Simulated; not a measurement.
# Na2O2Hg, PBE: a self-consistent calculation at fixed positions

Program: an electronic-structure code (development build), plane waves with its own PAW datasets. The cell is a known structure type with other elements put in, at an estimated volume, with no exact symmetry. It was generated, and needn't be a real material.

## Input

Lengths are in Å, energies in eV and positions fractional. Keys for the starting density, mixing and convergence are left out.

```yaml
crystal:
  lattice:
    - [-0.03354521, 3.52801055, -0.01312164]
    - [3.32739984, -0.03354521, -0.0352626]
    - [1.71563354, 1.77279991, -6.5753062]
  atoms:
    - { symbol: Na, position: [0.321511, 0.316608, 0.350378] }
    - { symbol: Na, position: [0.670914, 0.691657, 0.644649] }
    - { symbol: O, position: [0.136405, 0.163113, 0.707042] }
    - { symbol: O, position: [0.866016, 0.887394, 0.292907] }
    - { symbol: Hg, position: [0.002096, 0.007861, 0.00831] }
kpoints:
  mp_grid: { grid: [5, 6, 3], shift: [0.5, 0.0, 0.5] }
magnetization:
  spin_polarized: false
scf:
  occupations: { method: fermi_dirac }
  lower_state_search: "off"
hamiltonian:
  pseudopotentials: { kind: paw }
  xc: pbe
basis:
  ecutwfc: 420
```

## Result

- Free energy: -17921.3651 eV per cell, -3584.2730 eV per atom (its zero depends on the PAW datasets)
- Energy extrapolated to zero smearing: -17921.3651 eV per cell
- Valence electrons: 50
- k-points at the start of the run: 46
- Spin: not polarised

Electrons near each atom are the smooth valence density's integral over a sphere (radii in Å: Na 1.40, O 0.95, Hg 1.40). The spheres may overlap, only waves up to 11 Å⁻¹ are summed, and the values aren't ionic charges.

| Atom | Electrons |
|---|---|
| Na 1 | 8.40 |
| Na 2 | 8.39 |
| O 3 | 5.62 |
| O 4 | 5.70 |
| Hg 5 | 19.04 |

Long-wave Fourier components of the smooth valence density, as the integral over the cell of the density times exp(-iG·r), in electrons:

| h k l | d, Å | Re | Im |
|---|---|---|---|
| 0 0 1 | 6.550 | 4.75 | -1.05 |
| 1 0 1 | 3.413 | 12.9 | -1.18 |
| 1 0 0 | 3.399 | 13.7 | -0.38 |
| 0 0 2 | 3.275 | 1.12 | -1.51 |
| 0 1 1 | 3.240 | 11.4 | -2.11 |
| 0 1 0 | 3.208 | 13.9 | -1.47 |
| 1 0 2 | 2.755 | 15.9 | -0.60 |
| 1 0 -1 | 2.733 | 16.5 | 0.61 |
| 0 1 2 | 2.674 | 15.9 | -0.40 |
| 0 1 -1 | 2.619 | 15.9 | 0.70 |
| 1 -1 0 | 2.444 | 29.6 | 2.10 |
| 1 1 1 | 2.397 | 29.0 | -2.18 |
| 1 -1 -1 | 2.298 | 1.31 | 0.37 |
| 1 -1 1 | 2.282 | -0.40 | -0.97 |

This state isn't known to be the ground state.
